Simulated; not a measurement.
# GaCa3, r2SCAN: a self-consistent calculation at fixed positions

Program: an electronic-structure code (development build), plane waves with its own PAW datasets. The cell is a known structure type with other elements put in, then strained and with its atoms displaced. It was generated, and needn't be a real material.

## Input

Lengths are in Å, energies in eV and positions fractional. Keys for the starting density, mixing and convergence are left out.

```yaml
crystal:
  lattice:
    - [5.283439, 0.001108, -0.002825]
    - [0.001108, 5.284621, -0.002073]
    - [-0.002825, -0.002073, 5.282966]
  atoms:
    - { symbol: Ga, position: [0.003984, 0.041103, 0.062666] }
    - { symbol: Ca, position: [0.956405, 0.567778, 0.522017] }
    - { symbol: Ca, position: [0.480832, 0.026137, 0.481183] }
    - { symbol: Ca, position: [0.479357, 0.549385, 0.973997] }
kpoints:
  mp_grid: { grid: [4, 4, 4], shift: [0.5, 0.5, 0.5] }
magnetization:
  spin_polarized: false
scf:
  occupations: { method: fermi_dirac }
  lower_state_search: "off"
hamiltonian:
  pseudopotentials: { kind: paw }
  xc: r2scan
basis:
  ecutwfc: 500
```

## Result

- Free energy: -9255.4495 eV per cell, -2313.8624 eV per atom (its zero depends on the PAW datasets)
- Energy extrapolated to zero smearing: -9255.3716 eV per cell
- Valence electrons: 43
- k-points at the start of the run: 32
- Spin: not polarised

Electrons near each atom are the smooth valence density's integral over a sphere (radii in Å: Ga 1.40, Ca 1.40). The spheres may overlap, only waves up to 11 Å⁻¹ are summed, and the values aren't ionic charges.

| Atom | Electrons |
|---|---|
| Ga 1 | 11.66 |
| Ca 2 | 8.31 |
| Ca 3 | 8.31 |
| Ca 4 | 8.32 |

Long-wave Fourier components of the smooth valence density, as its integral over the cell times exp(-iG·r), in electrons:

| h k l | d, Å | Re | Im |
|---|---|---|---|
| 0 1 0 | 5.285 | 4.21 | 1.44 |
| 1 0 0 | 5.283 | 3.43 | -0.13 |
| 0 0 1 | 5.283 | 2.75 | -2.98 |
| 1 0 -1 | 3.738 | 3.60 | 1.32 |
| 0 1 -1 | 3.738 | 4.33 | 4.26 |
| 1 1 0 | 3.737 | 3.28 | -2.75 |
| 1 -1 0 | 3.736 | 4.60 | -0.85 |
| 0 1 1 | 3.735 | 0.72 | -8.37 |
| 1 0 1 | 3.734 | 3.00 | -5.34 |
| 1 1 -1 | 3.053 | 25.3 | -1.85 |
| 1 -1 -1 | 3.050 | 21.9 | 11.9 |
| 1 -1 1 | 3.050 | 23.4 | 6.86 |
| 1 1 1 | 3.049 | 23.5 | -6.95 |
| 0 2 0 | 2.642 | 19.4 | -12.4 |

This state isn't known to be the ground state.
